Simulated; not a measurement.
# Hg3Ti2Cu, PBE: a self-consistent calculation at fixed positions

Program: an electronic-structure code (development build), plane waves with its own PAW datasets. The cell is a known structure type with other elements put in, at an estimated volume. It was generated, and needn't be a real material.

## Input

Lengths are in Å, energies in eV and positions fractional. Keys for the starting density, mixing and convergence are left out.

```yaml
crystal:
  lattice:
    - [3.83516, 0.0, 0.0]
    - [0.0, 3.83516, 0.0]
    - [0.0, 0.0, 8.449217]
  atoms:
    - { symbol: Hg, position: [0.0, 0.5, 0.3835] }
    - { symbol: Hg, position: [0.5, 0.0, 0.6165] }
    - { symbol: Ti, position: [0.0, 0.5, 0.7315] }
    - { symbol: Ti, position: [0.5, 0.0, 0.2685] }
    - { symbol: Hg, position: [0.5, 0.5, 0.0] }
    - { symbol: Cu, position: [0.0, 0.0, 0.0] }
kpoints:
  mp_grid: { grid: [5, 5, 2], shift: [0.5, 0.5, 0.0] }
magnetization:
  spin_polarized: false
scf:
  occupations: { method: fermi_dirac }
  lower_state_search: "off"
hamiltonian:
  pseudopotentials: { kind: paw }
  xc: pbe
basis:
  ecutwfc: 420
```

## Result

- Free energy: -53062.9809 eV per cell, -8843.8301 eV per atom (its zero depends on the PAW datasets)
- Energy extrapolated to zero smearing: -53062.8207 eV per cell
- Valence electrons: 103
- k-points at the start of the run: 12
- Spin: not polarised

Electrons near each atom are the smooth valence density's integral over a sphere (radii in Å: Hg 1.40, Ti 1.40, Cu 1.40). The spheres may overlap, only waves up to 11 Å⁻¹ are summed, and the values aren't ionic charges.

| Atom | Electrons |
|---|---|
| Hg 1 | 18.66 |
| Hg 2 | 18.66 |
| Ti 3 | 10.62 |
| Ti 4 | 10.62 |
| Hg 5 | 18.72 |
| Cu 6 | 18.40 |

Long-wave Fourier components of the smooth valence density, as its integral over the cell times exp(-iG·r), in electrons:

| h k l | d, Å | Re | Im |
|---|---|---|---|
| 0 0 1 | 8.449 | 6.61 | 0.00 |
| 0 0 2 | 4.225 | 17.7 | 0.00 |
| 0 1 0 | 3.835 | 1.19 | 0.00 |
| 1 0 0 | 3.835 | 1.19 | 0.00 |
| 0 1 1 | 3.492 | 1.51 | 2.71 |
| 0 1 -1 | 3.492 | 1.51 | -2.71 |
| 1 0 1 | 3.492 | 1.51 | -2.71 |
| 1 0 -1 | 3.492 | 1.51 | 2.71 |
| 0 1 2 | 2.840 | 2.30 | -20.4 |
| 0 1 -2 | 2.840 | 2.30 | 20.4 |
| 1 0 2 | 2.840 | 2.30 | 20.4 |
| 1 0 -2 | 2.840 | 2.30 | -20.4 |
| 0 0 3 | 2.816 | 44.3 | 0.00 |
| 1 1 0 | 2.712 | -10.7 | 0.00 |

This state isn't known to be the ground state.
